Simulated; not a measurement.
# Sb2PrRh2, r2SCAN: a self-consistent calculation at fixed positions

Program: an electronic-structure code (development build), plane waves with its own PAW datasets. The cell is a known structure type with other elements put in, at an estimated volume. It was generated, and needn't be a real material.

## Input

Lengths are in Å, energies in eV and positions fractional. Keys for the starting density, mixing and convergence are left out.

```yaml
crystal:
  lattice:
    - [0.0, 4.387275, 0.0]
    - [4.387275, 0.0, 0.0]
    - [2.193637, 2.193637, -5.522444]
  atoms:
    - { symbol: Sb, position: [0.372, 0.372, 0.256] }
    - { symbol: Sb, position: [0.628, 0.628, 0.744] }
    - { symbol: Pr, position: [0.0, 0.0, 0.0] }
    - { symbol: Rh, position: [0.75, 0.25, 0.5] }
    - { symbol: Rh, position: [0.25, 0.75, 0.5] }
kpoints:
  mp_grid: { grid: [5, 5, 3], shift: [0.0, 0.0, 0.5] }
magnetization:
  spin_polarized: false
scf:
  occupations: { method: gaussian, width: 0.0382 }
  lower_state_search: standard
hamiltonian:
  pseudopotentials: { kind: paw }
  xc: r2scan
basis:
  ecutwfc: 500
```

## Result

- Free energy: -32779.7978 eV per cell, -6555.9596 eV per atom (its zero depends on the PAW datasets)
- Energy extrapolated to zero smearing: -32779.7894 eV per cell
- Valence electrons: 77
- k-points at the start of the run: 24
- Spin: not polarised

Electrons near each atom are the smooth valence density's integral over a sphere (radii in Å: Sb 1.40, Pr 1.40, Rh 1.40). The spheres may overlap, only waves up to 11 Å⁻¹ are summed, and the values aren't ionic charges.

| Atom | Electrons |
|---|---|
| Sb 1 | 13.41 |
| Sb 2 | 13.41 |
| Pr 3 | 10.33 |
| Rh 4 | 16.45 |
| Rh 5 | 16.45 |

Long-wave Fourier components of the smooth valence density, as its integral over the cell times exp(-iG·r), in electrons:

| h k l | d, Å | Re | Im |
|---|---|---|---|
| 0 0 1 | 5.522 | -20.7 | 0.00 |
| 0 1 0 | 4.077 | -7.32 | 0.00 |
| 0 1 1 | 4.077 | -7.32 | 0.00 |
| 1 0 0 | 4.077 | -7.32 | 0.00 |
| 1 0 1 | 4.077 | -7.32 | 0.00 |
| 1 -1 0 | 3.102 | 1.83 | 0.00 |
| 1 1 1 | 3.102 | 1.82 | 0.00 |
| 0 1 2 | 2.820 | 17.6 | 0.00 |
| 0 1 -1 | 2.820 | 17.6 | 0.00 |
| 1 0 2 | 2.820 | 17.6 | 0.00 |
| 1 0 -1 | 2.820 | 17.6 | 0.00 |
| 0 0 2 | 2.761 | 8.23 | 0.00 |
| 1 1 0 | 2.705 | 23.7 | 0.00 |
| 1 1 2 | 2.705 | 23.7 | 0.00 |

This state isn't known to be the ground state.
